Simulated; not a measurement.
# Nb3Ag3Si3, a composed functional: a self-consistent calculation at fixed positions

Program: an electronic-structure code (development build), plane waves with its own PAW datasets. The cell is a known structure type with other elements put in, then strained and with its atoms displaced. It was generated, and needn't be a real material.

## Input

Lengths are in Å, energies in eV and positions fractional. Keys for the starting density, mixing and convergence are left out.

```yaml
crystal:
  lattice:
    - [6.536483, 0.015067, -0.020437]
    - [-3.255193, 5.63607, 0.000644]
    - [-0.011318, -0.006122, 3.62382]
  atoms:
    - { symbol: Nb, position: [0.592883, 0.017562, 0.548445] }
    - { symbol: Nb, position: [0.40727, 0.41686, 0.568647] }
    - { symbol: Nb, position: [0.999317, 0.58842, 0.488491] }
    - { symbol: Ag, position: [0.254873, 0.016386, 0.017029] }
    - { symbol: Ag, position: [0.73453, 0.728702, 0.084677] }
    - { symbol: Ag, position: [0.970561, 0.199031, 0.035292] }
    - { symbol: Si, position: [0.324695, 0.678366, 0.987309] }
    - { symbol: Si, position: [0.649936, 0.320715, 0.004535] }
    - { symbol: Si, position: [0.009418, 0.018997, 0.545239] }
kpoints:
  mp_grid: { grid: [3, 3, 5], shift: [0.5, 0.0, 0.0] }
magnetization:
  spin_polarized: false
scf:
  occupations: { method: fermi_dirac }
  lower_state_search: "off"
hamiltonian:
  pseudopotentials: { kind: paw }
  xc: { exchange: r2scan, correlation: pbesol }
basis:
  ecutwfc: 500
```

## Result

- Free energy: -38471.5471 eV per cell, -4274.6163 eV per atom (its zero depends on the PAW datasets)
- Energy extrapolated to zero smearing: -38471.4520 eV per cell
- Valence electrons: 108
- k-points at the start of the run: 23
- Spin: not polarised

Electrons near each atom are the smooth valence density's integral over a sphere (radii in Å: Nb 1.40, Ag 1.40, Si 1.40). The spheres may overlap, only waves up to 11 Å⁻¹ are summed, and the values aren't ionic charges.

| Atom | Electrons |
|---|---|
| Nb 1 | 11.51 |
| Nb 2 | 11.48 |
| Nb 3 | 11.34 |
| Ag 4 | 18.75 |
| Ag 5 | 18.61 |
| Ag 6 | 18.78 |
| Si 7 | 3.87 |
| Si 8 | 4.10 |
| Si 9 | 4.36 |

Long-wave Fourier components of the smooth valence density, as its integral over the cell times exp(-iG·r), in electrons:

| h k l | d, Å | Re | Im |
|---|---|---|---|
| 1 0 0 | 5.668 | 7.04 | 2.66 |
| 1 -1 0 | 5.645 | 12.1 | -0.94 |
| 0 1 0 | 5.644 | 12.4 | -2.25 |
| 0 0 1 | 3.624 | 18.6 | -5.92 |
| 2 -1 0 | 3.268 | -19.2 | 11.7 |
| 1 1 0 | 3.267 | -12.9 | -12.6 |
| 1 -2 0 | 3.254 | -18.1 | -7.35 |
| 1 0 -1 | 3.063 | 6.06 | 6.84 |
| 1 -1 -1 | 3.055 | 17.0 | 4.60 |
| 0 1 -1 | 3.054 | 12.1 | -0.75 |
| 0 1 1 | 3.045 | 23.1 | -2.92 |
| 1 -1 1 | 3.044 | 16.3 | -5.83 |
| 1 0 1 | 3.043 | 18.4 | -6.16 |
| 2 0 0 | 2.834 | -1.34 | 2.51 |

This state isn't known to be the ground state.
